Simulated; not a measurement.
# Sn2Y2Pd2, PBE with spin-orbit coupling: a self-consistent calculation at fixed positions

Program: an electronic-structure code (development build), plane waves with its own PAW datasets. The cell is a known structure type with other elements put in, at an estimated volume. It was generated, and needn't be a real material.

## Input

Lengths are in Å, energies in eV and positions fractional. Keys for the starting density, mixing and convergence are left out.

```yaml
crystal:
  lattice:
    - [3.26766415, 3.26766415, 6.53532829]
    - [6.53532829, 3.26766415, 3.26766415]
    - [3.26766415, 6.53532829, 3.26766415]
  atoms:
    - { symbol: Sn, position: [0.25, 0.25, 0.25] }
    - { symbol: Sn, position: [0.75, 0.75, 0.75] }
    - { symbol: "Y", position: [0.0, 0.0, 0.0] }
    - { symbol: "Y", position: [0.5, 0.5, 0.5] }
    - { symbol: Pd, position: [0.125, 0.125, 0.125], spin: 1, spin_axis: [0.40825, 0.8165, 0.40825] }
    - { symbol: Pd, position: [0.625, 0.625, 0.625], spin: 1, spin_axis: [0.40825, 0.8165, 0.40825] }
kpoints:
  mp_grid: { grid: [5, 5, 5], shift: [0.5, 0.5, 0.5] }
magnetization:
  noncollinear: true
  spin_orbit: true
scf:
  occupations: { method: fermi_dirac, width: 0.1338 }
hamiltonian:
  pseudopotentials: { kind: paw_fr }
  xc: pbe
basis:
  ecutwfc: 420
```

## Result

- Free energy: -33706.6072 eV per cell, -5617.7679 eV per atom (its zero depends on the PAW datasets)
- Energy extrapolated to zero smearing: -33706.4561 eV per cell
- Valence electrons: 86
- k-points at the start of the run: 65
- Spin: spinor wavefunctions, with every site's spin moment under 0.01 μB

Electrons near each atom are the smooth valence density's integral over a sphere (radii in Å: Sn 1.40, Y 1.40, Pd 1.40). The spheres may overlap, only waves up to 11 Å⁻¹ are summed, and the values aren't ionic charges.

| Atom | Electrons |
|---|---|
| Sn 1 | 12.35 |
| Sn 2 | 12.35 |
| Y 3 | 8.94 |
| Y 4 | 8.94 |
| Pd 5 | 17.49 |
| Pd 6 | 17.49 |

Long-wave Fourier components of the smooth valence density, as the integral over the cell of the density times exp(-iG·r), in electrons:

| h k l | d, Å | Re | Im |
|---|---|---|---|
| 2 2 2 | 3.773 | -6.26 | 27.2 |
| 0 1 1 | 3.773 | -6.26 | -27.1 |
| 1 0 1 | 3.773 | -6.26 | -27.1 |
| 1 1 0 | 3.773 | -6.26 | -27.1 |
| 1 2 1 | 3.268 | 4.12 | 0.00 |
| 2 1 1 | 3.268 | 4.12 | 0.00 |
| 1 1 2 | 3.268 | 4.12 | 0.00 |
| 3 3 2 | 2.311 | 37.7 | 0.00 |
| 2 3 3 | 2.311 | 37.7 | 0.00 |
| 3 2 3 | 2.311 | 37.7 | 0.00 |
| 0 1 -1 | 2.311 | 37.7 | 0.00 |
| 1 -1 0 | 2.311 | 37.7 | 0.00 |
| 1 0 -1 | 2.311 | 37.7 | 0.00 |
| 3 4 3 | 1.970 | -4.63 | -14.3 |

This state isn't known to be the ground state.
